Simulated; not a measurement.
# Bi4Pt6S4, r2SCAN: a self-consistent calculation at fixed positions

Program: an electronic-structure code (development build), plane waves with its own PAW datasets. The cell is strained, with displaced atoms. It was generated, and needn't be a real material.

## Input

Lengths are in Å, energies in eV and positions fractional. Keys for the starting density, mixing and convergence are left out.

```yaml
crystal:
  lattice:
    - [-4.14066, 4.043541, 4.240624]
    - [4.068791, -3.954673, 4.079887]
    - [4.161542, 3.975554, -4.151756]
  atoms:
    - { symbol: Bi, position: [0.501908, 0.003118, 0.491007] }
    - { symbol: Bi, position: [0.009095, 0.999108, 0.010581] }
    - { symbol: Bi, position: [0.002142, 0.490802, 0.504646] }
    - { symbol: Bi, position: [0.490854, 0.499094, 0.005189] }
    - { symbol: Pt, position: [0.248481, 0.536334, 0.284338] }
    - { symbol: Pt, position: [0.744635, 0.958962, 0.218928] }
    - { symbol: Pt, position: [0.290202, 0.250268, 0.539984] }
    - { symbol: Pt, position: [0.219703, 0.748552, 0.958911] }
    - { symbol: Pt, position: [0.540028, 0.29357, 0.249961] }
    - { symbol: Pt, position: [0.970475, 0.21539, 0.755456] }
    - { symbol: S, position: [0.949462, 0.499263, 0.995852] }
    - { symbol: S, position: [0.003885, 0.949673, 0.497304] }
    - { symbol: S, position: [0.550029, 0.552029, 0.550393] }
    - { symbol: S, position: [0.500004, 0.998164, 0.949146] }
kpoints:
  mp_grid: { grid: [3, 3, 3], shift: [0.5, 0.0, 0.0] }
magnetization:
  spin_polarized: false
scf:
  occupations: { method: fermi_dirac, width: 0.1321 }
  lower_state_search: "off"
hamiltonian:
  pseudopotentials: { kind: paw }
  xc: r2scan
basis:
  ecutwfc: 500
```

## Result

- Free energy: -128492.0760 eV per cell, -9178.0054 eV per atom (its zero depends on the PAW datasets)
- Energy extrapolated to zero smearing: -128491.9857 eV per cell
- Valence electrons: 192
- k-points at the start of the run: 14
- Spin: not polarised

Electrons near each atom are the smooth valence density's integral over a sphere (radii in Å: Bi 1.40, Pt 1.40, S 1.32). The spheres may overlap, only waves up to 11 Å⁻¹ are summed, and the values aren't ionic charges.

| Atom | Electrons |
|---|---|
| Bi 1 | 12.87 |
| Bi 2 | 12.85 |
| Bi 3 | 12.88 |
| Bi 4 | 12.93 |
| Pt 5 | 17.40 |
| Pt 6 | 17.43 |
| Pt 7 | 17.34 |
| Pt 8 | 17.36 |
| Pt 9 | 17.36 |
| Pt 10 | 17.33 |
| S 11 | 5.76 |
| S 12 | 5.79 |
| S 13 | 5.76 |
| S 14 | 5.77 |

Long-wave Fourier components of the smooth valence density, as its integral over the cell times exp(-iG·r), in electrons:

| h k l | d, Å | Re | Im |
|---|---|---|---|
| 1 0 -1 | 5.902 | -1.66 | -23.2 |
| 1 0 0 | 5.837 | -1.11 | -22.2 |
| 0 1 0 | 5.800 | -1.09 | -20.5 |
| 0 0 1 | 5.758 | 0.17 | -21.1 |
| 1 -1 0 | 5.727 | 0.36 | 21.2 |
| 0 1 -1 | 5.711 | -1.31 | 21.5 |
| 1 1 -1 | 4.159 | 2.39 | 0.16 |
| 1 -1 -1 | 4.115 | 1.99 | 1.19 |
| 1 -1 1 | 4.009 | 2.27 | -0.29 |
| 2 0 -1 | 3.411 | 11.0 | -25.3 |
| 1 1 0 | 3.377 | 9.50 | 26.0 |
| 2 -1 -1 | 3.376 | -7.51 | 25.0 |
| 1 1 -2 | 3.366 | -9.78 | -26.1 |
| 1 0 -2 | 3.364 | -9.48 | -26.8 |

This state isn't known to be the ground state.
